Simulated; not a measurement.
# Na10O10Hg5, r2SCAN: a self-consistent calculation at fixed positions

Program: an electronic-structure code (development build), plane waves with its own PAW datasets. The cell is a slab in vacuum. It was generated, and needn't be a real material.

## Input

Lengths are in Å, energies in eV and positions fractional. Keys for the starting density, mixing and convergence are left out.

```yaml
crystal:
  lattice:
    - [6.965181, 0.0, 0.0]
    - [-0.712024, -3.284858, 0.0]
    - [0.0, 0.0, 32.05124022]
  atoms:
    - { symbol: Na, position: [0.427471, 0.69043, 0.31271483] }
    - { symbol: Na, position: [0.586125, 0.800065, 0.40848938] }
    - { symbol: Na, position: [0.7275, 0.874586, 0.50857798] }
    - { symbol: Na, position: [0.86397, 0.924791, 0.59974542] }
    - { symbol: Na, position: [0.032107, 0.99008, 0.69861694] }
    - { symbol: Na, position: [0.797762, 0.409973, 0.35128614] }
    - { symbol: Na, position: [0.929057, 0.45727, 0.44142935] }
    - { symbol: Na, position: [0.090524, 0.545181, 0.54289067] }
    - { symbol: Na, position: [0.239078, 0.600952, 0.6344476] }
    - { symbol: Na, position: [0.357146, 0.625696, 0.73479965] }
    - { symbol: O, position: [0.776671, 0.887203, 0.29286126] }
    - { symbol: O, position: [0.896971, 0.956737, 0.39487303] }
    - { symbol: O, position: [0.064908, 0.01175, 0.48951555] }
    - { symbol: O, position: [0.19431, 0.059157, 0.58406619] }
    - { symbol: O, position: [0.359912, 0.134296, 0.68385261] }
    - { symbol: O, position: [0.314589, 0.151022, 0.26520035] }
    - { symbol: O, position: [0.435852, 0.230196, 0.36405061] }
    - { symbol: O, position: [0.608746, 0.280406, 0.45875235] }
    - { symbol: O, position: [0.756536, 0.361723, 0.55647513] }
    - { symbol: O, position: [0.894611, 0.422129, 0.6534379] }
    - { symbol: Hg, position: [0.047792, 0.032524, 0.28181269] }
    - { symbol: Hg, position: [0.181395, 0.092991, 0.38100386] }
    - { symbol: Hg, position: [0.330827, 0.111634, 0.47559626] }
    - { symbol: Hg, position: [0.480221, 0.239022, 0.5742271] }
    - { symbol: Hg, position: [0.627174, 0.294456, 0.66661996] }
kpoints:
  mp_grid: { grid: [3, 6, 1], shift: [0.5, 0.5, 0.0] }
magnetization:
  spin_polarized: false
scf:
  occupations: { method: fermi_dirac }
  lower_state_search: "off"
hamiltonian:
  pseudopotentials: { kind: paw }
  xc: r2scan
efield:
  axis: 3
  dipole_correction: true
basis:
  ecutwfc: 500
```

## Result

- Free energy: -89708.3842 eV per cell, -3588.3354 eV per atom (its zero depends on the PAW datasets)
- Energy extrapolated to zero smearing: -89708.2779 eV per cell
- Valence electrons: 250
- k-points at the start of the run: 9
- Spin: not polarised

Electrons near each atom are the smooth valence density's integral over a sphere (radii in Å: Na 1.40, O 0.95, Hg 1.40). The spheres may overlap, only waves up to 11 Å⁻¹ are summed, and the values aren't ionic charges.

| Atom | Electrons |
|---|---|
| Na 1 | 8.41 |
| Na 2 | 8.55 |
| Na 3 | 8.49 |
| Na 4 | 8.53 |
| Na 5 | 8.36 |
| Na 6 | 8.44 |
| Na 7 | 8.55 |
| Na 8 | 8.56 |
| Na 9 | 8.46 |
| Na 10 | 8.32 |
| O 11 | 5.59 |
| O 12 | 5.71 |
| O 13 | 5.73 |
| O 14 | 5.69 |
| O 15 | 5.72 |
| O 16 | 5.54 |
| O 17 | 5.77 |
| O 18 | 5.67 |
| O 19 | 5.69 |
| O 20 | 5.73 |
| Hg 21 | 19.10 |
| Hg 22 | 19.16 |
| Hg 23 | 19.08 |
| Hg 24 | 18.93 |
| Hg 25 | 19.16 |

Long-wave Fourier components of the smooth valence density, as its integral over the cell times exp(-iG·r), in electrons:

| h k l | d, Å | Re | Im |
|---|---|---|---|
| 0 0 1 | 32.051 | -164 | -7.64 |
| 0 0 2 | 16.026 | 9.85 | -0.07 |
| 0 0 3 | 10.684 | 51.5 | 9.47 |
| 0 0 4 | 8.013 | -10.4 | -1.58 |
| 1 0 0 | 6.807 | -2.33 | -18.4 |
| 1 0 1 | 6.659 | -1.99 | -13.3 |
| 1 0 -1 | 6.659 | 13.0 | 27.1 |
| 0 0 5 | 6.410 | -22.8 | -11.2 |
| 1 0 2 | 6.265 | 0.76 | 19.5 |
| 1 0 -2 | 6.265 | -17.9 | -6.64 |
| 1 0 3 | 5.741 | -1.25 | 7.63 |
| 1 0 -3 | 5.741 | 7.76 | -3.58 |
| 0 0 6 | 5.342 | 0.67 | 3.39 |
| 1 0 4 | 5.188 | 2.18 | -20.0 |

This state isn't known to be the ground state.
